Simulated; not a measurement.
# Pb2Ni2RuS2, revPBE: a self-consistent calculation at fixed positions

Program: an electronic-structure code (development build), plane waves with its own PAW datasets. The cell is a crystal's, with a point defect. It was generated, and needn't be a real material.

## Input

Lengths are in Å, energies in eV and positions fractional. Keys for the starting density, mixing and convergence are left out.

```yaml
crystal:
  lattice:
    - [2.63163, -1.606313, -4.531211]
    - [-0.147633, 3.010215, -4.550051]
    - [2.84598, 1.559596, 4.678991]
  atoms:
    - { symbol: Pb, position: [0.988967, 0.981957, 0.996282] }
    - { symbol: Pb, position: [0.507471, 0.503289, 0.499649] }
    - { symbol: Ni, position: [0.503046, 0.986247, 0.496029] }
    - { symbol: Ru, position: [0.99257, 0.526895, 0.506948] }
    - { symbol: Ni, position: [0.996026, 0.974295, 0.492075] }
    - { symbol: S, position: [0.282978, 0.268421, 0.850227] }
    - { symbol: S, position: [0.725085, 0.710155, 0.137595] }
kpoints:
  mp_grid: { grid: [4, 4, 4], shift: [0.0, 0.0, 0.0] }
magnetization:
  spin_polarized: false
scf:
  occupations: { method: tetrahedron }
  lower_state_search: "off"
hamiltonian:
  pseudopotentials: { kind: paw }
  xc: revpbe
basis:
  ecutwfc: 420
```

## Result

- Free energy: -43214.4032 eV per cell, -6173.4862 eV per atom (its zero depends on the PAW datasets)
- Valence electrons: 92
- k-points at the start of the run: 36
- Spin: not polarised

Electrons near each atom are the smooth valence density's integral over a sphere (radii in Å: Pb 1.40, Ni 1.38, Ru 1.40, S 1.32). The spheres may overlap, only waves up to 11 Å⁻¹ are summed, and the values aren't ionic charges.

| Atom | Electrons |
|---|---|
| Pb 1 | 12.15 |
| Pb 2 | 12.17 |
| Ni 3 | 17.96 |
| Ru 4 | 15.55 |
| Ni 5 | 18.23 |
| S 6 | 5.50 |
| S 7 | 5.68 |

Long-wave Fourier components of the smooth valence density, as its integral over the cell times exp(-iG·r), in electrons:

| h k l | d, Å | Re | Im |
|---|---|---|---|
| 1 1 -1 | 4.581 | 10.3 | -0.14 |
| 0 0 1 | 4.495 | -39.0 | -0.20 |
| 1 0 0 | 4.433 | 11.0 | 2.48 |
| 0 1 0 | 4.324 | 17.1 | 7.20 |
| 0 1 -1 | 3.964 | -6.15 | -3.70 |
| 1 0 -1 | 3.861 | 0.51 | -0.99 |
| 1 1 0 | 3.759 | -0.14 | 3.95 |
| 1 1 -2 | 2.846 | 7.41 | 1.57 |
| 2 1 -1 | 2.738 | 0.51 | -2.02 |
| 1 0 1 | 2.736 | 7.51 | -0.60 |
| 1 2 -1 | 2.720 | 9.29 | 1.55 |
| 1 -1 0 | 2.692 | 8.85 | -3.16 |
| 0 1 1 | 2.651 | -1.31 | -4.93 |
| 1 2 -2 | 2.413 | 9.47 | 2.17 |

This state isn't known to be the ground state.
